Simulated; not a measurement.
# Cl12Tl2Mo2, r2SCAN: a self-consistent calculation at fixed positions

Program: an electronic-structure code (development build), plane waves with its own PAW datasets. The cell is a known structure type with other elements put in, at an estimated volume. It was generated, and needn't be a real material.

## Input

Lengths are in Å, energies in eV and positions fractional. Keys for the starting density, mixing and convergence are left out.

```yaml
crystal:
  lattice:
    - [0.0, 6.13674, 0.0]
    - [5.866615, -3.06837, 0.0]
    - [3.351163, 3.06837, -11.629943]
  atoms:
    - { symbol: Cl, position: [0.8013, 0.7644, 0.8964] }
    - { symbol: Cl, position: [0.9333, 0.7356, 0.6036] }
    - { symbol: Cl, position: [0.1987, 0.2356, 0.1036] }
    - { symbol: Cl, position: [0.0667, 0.2644, 0.3964] }
    - { symbol: Cl, position: [0.3606, 0.2305, 0.8413] }
    - { symbol: Cl, position: [0.9714, 0.2695, 0.6587] }
    - { symbol: Cl, position: [0.6394, 0.7695, 0.1587] }
    - { symbol: Cl, position: [0.0286, 0.7305, 0.3413] }
    - { symbol: Tl, position: [0.3692, 0.75, 0.75] }
    - { symbol: Tl, position: [0.6308, 0.25, 0.25] }
    - { symbol: Mo, position: [0.0, 0.0, 0.0] }
    - { symbol: Mo, position: [0.0, 0.5, 0.5] }
    - { symbol: Cl, position: [0.8348, 0.2283, 0.9597] }
    - { symbol: Cl, position: [0.5662, 0.2717, 0.5403] }
    - { symbol: Cl, position: [0.1652, 0.7717, 0.0403] }
    - { symbol: Cl, position: [0.4338, 0.7283, 0.4597] }
kpoints:
  mp_grid: { grid: [4, 3, 2], shift: [0.0, 0.0, 0.5] }
magnetization:
  spin_polarized: false
scf:
  occupations: { method: gaussian, width: 0.2041 }
  lower_state_search: "off"
hamiltonian:
  pseudopotentials: { kind: paw }
  xc: r2scan
basis:
  ecutwfc: 500
```

## Result

- Free energy: -45871.2703 eV per cell, -2866.9544 eV per atom (its zero depends on the PAW datasets)
- Energy extrapolated to zero smearing: -45871.1174 eV per cell
- Valence electrons: 138
- k-points at the start of the run: 12
- Spin: not polarised

Electrons near each atom are the smooth valence density's integral over a sphere (radii in Å: Cl 1.28, Tl 1.40, Mo 1.40). The spheres may overlap, only waves up to 11 Å⁻¹ are summed, and the values aren't ionic charges.

| Atom | Electrons |
|---|---|
| Cl 1 | 6.29 |
| Cl 2 | 6.29 |
| Cl 3 | 6.29 |
| Cl 4 | 6.29 |
| Cl 5 | 6.28 |
| Cl 6 | 6.28 |
| Cl 7 | 6.28 |
| Cl 8 | 6.28 |
| Tl 9 | 11.06 |
| Tl 10 | 11.06 |
| Mo 11 | 13.03 |
| Mo 12 | 13.03 |
| Cl 13 | 6.29 |
| Cl 14 | 6.29 |
| Cl 15 | 6.29 |
| Cl 16 | 6.29 |

Long-wave Fourier components of the smooth valence density, as its integral over the cell times exp(-iG·r), in electrons:

| h k l | d, Å | Re | Im |
|---|---|---|---|
| 0 0 2 | 5.815 | 18.9 | 0.00 |
| 0 1 1 | 5.734 | 19.3 | 0.00 |
| 1 0 1 | 5.411 | 7.96 | 0.00 |
| 1 -1 0 | 5.411 | -7.96 | 0.00 |
| 1 0 0 | 5.104 | 21.0 | 0.00 |
| 1 -1 1 | 5.104 | 21.0 | 0.00 |
| 1 0 2 | 4.729 | 33.5 | 0.00 |
| 1 -1 -1 | 4.729 | 33.5 | 0.00 |
| 0 1 -1 | 4.598 | 35.3 | 0.00 |
| 1 0 -1 | 4.174 | -6.70 | 0.00 |
| 1 -1 2 | 4.174 | 6.70 | 0.00 |
| 1 0 3 | 3.778 | -4.97 | 0.00 |
| 1 -1 -2 | 3.778 | 4.98 | 0.00 |
| 0 1 3 | 3.710 | 31.9 | 0.00 |

This state isn't known to be the ground state.
